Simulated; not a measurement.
# Tl3Pd3Gd3, PBE: a self-consistent calculation at fixed positions

Program: an electronic-structure code (development build), plane waves with its own PAW datasets. The cell is strained, with displaced atoms. It was generated, and needn't be a real material.

## Input

Lengths are in Å, energies in eV and positions fractional. Keys for the starting density, mixing and convergence are left out.

```yaml
crystal:
  lattice:
    - [3.894425, 6.74588, 4.4e-05]
    - [-3.896066, 6.746827, -0.000107]
    - [7.4e-05, -1.8e-05, 3.818177]
  atoms:
    - { symbol: Tl, position: [0.284071, 0.71139, 0.989464] }
    - { symbol: Tl, position: [0.780529, 0.972529, 0.020854] }
    - { symbol: Tl, position: [0.999371, 0.209867, 0.980785] }
    - { symbol: Pd, position: [0.034251, 0.987199, 0.362551] }
    - { symbol: Pd, position: [0.305902, 0.356591, 0.941011] }
    - { symbol: Pd, position: [0.652704, 0.716956, 0.99396] }
    - { symbol: Gd, position: [0.573872, 0.393211, 0.442549] }
    - { symbol: Gd, position: [0.403773, 0.99935, 0.500319] }
    - { symbol: Gd, position: [0.002285, 0.590939, 0.510214] }
kpoints:
  mp_grid: { grid: [3, 3, 5], shift: [0.0, 0.0, 0.5] }
magnetization:
  spin_polarized: false
scf:
  occupations: { method: fermi_dirac }
  lower_state_search: "off"
hamiltonian:
  pseudopotentials: { kind: paw }
  xc: pbe
basis:
  ecutwfc: 420
```

## Result

- Free energy: -83228.4864 eV per cell, -9247.6096 eV per atom (its zero depends on the PAW datasets)
- Energy extrapolated to zero smearing: -83227.1867 eV per cell
- Valence electrons: 147
- k-points at the start of the run: 23
- Spin: not polarised

Electrons near each atom are the smooth valence density's integral over a sphere (radii in Å: Tl 1.40, Pd 1.40, Gd 1.40). The spheres may overlap, only waves up to 11 Å⁻¹ are summed, and the values aren't ionic charges.

| Atom | Electrons |
|---|---|
| Tl 1 | 11.58 |
| Tl 2 | 11.57 |
| Tl 3 | 11.74 |
| Pd 4 | 17.96 |
| Pd 5 | 17.39 |
| Pd 6 | 17.36 |
| Gd 7 | 15.88 |
| Gd 8 | 15.91 |
| Gd 9 | 15.90 |

Long-wave Fourier components of the smooth valence density, as its integral over the cell times exp(-iG·r), in electrons:

| h k l | d, Å | Re | Im |
|---|---|---|---|
| 0 1 0 | 6.747 | 4.12 | 5.28 |
| 1 1 0 | 6.746 | 0.13 | 3.44 |
| 1 0 0 | 6.746 | 0.64 | -7.54 |
| 1 2 0 | 3.896 | 14.6 | -25.5 |
| 1 -1 0 | 3.895 | 20.6 | 0.90 |
| 2 1 0 | 3.895 | 14.0 | 3.11 |
| 0 0 1 | 3.818 | 6.47 | -8.03 |
| 0 2 0 | 3.374 | 10.6 | 5.36 |
| 2 2 0 | 3.373 | 17.9 | -0.26 |
| 2 0 0 | 3.373 | 13.6 | -1.60 |
| 0 1 -1 | 3.323 | -5.54 | 15.1 |
| 0 1 1 | 3.323 | -2.42 | -6.61 |
| 1 1 -1 | 3.323 | -2.20 | 16.5 |
| 1 0 1 | 3.323 | 0.86 | -3.32 |

This state isn't known to be the ground state.
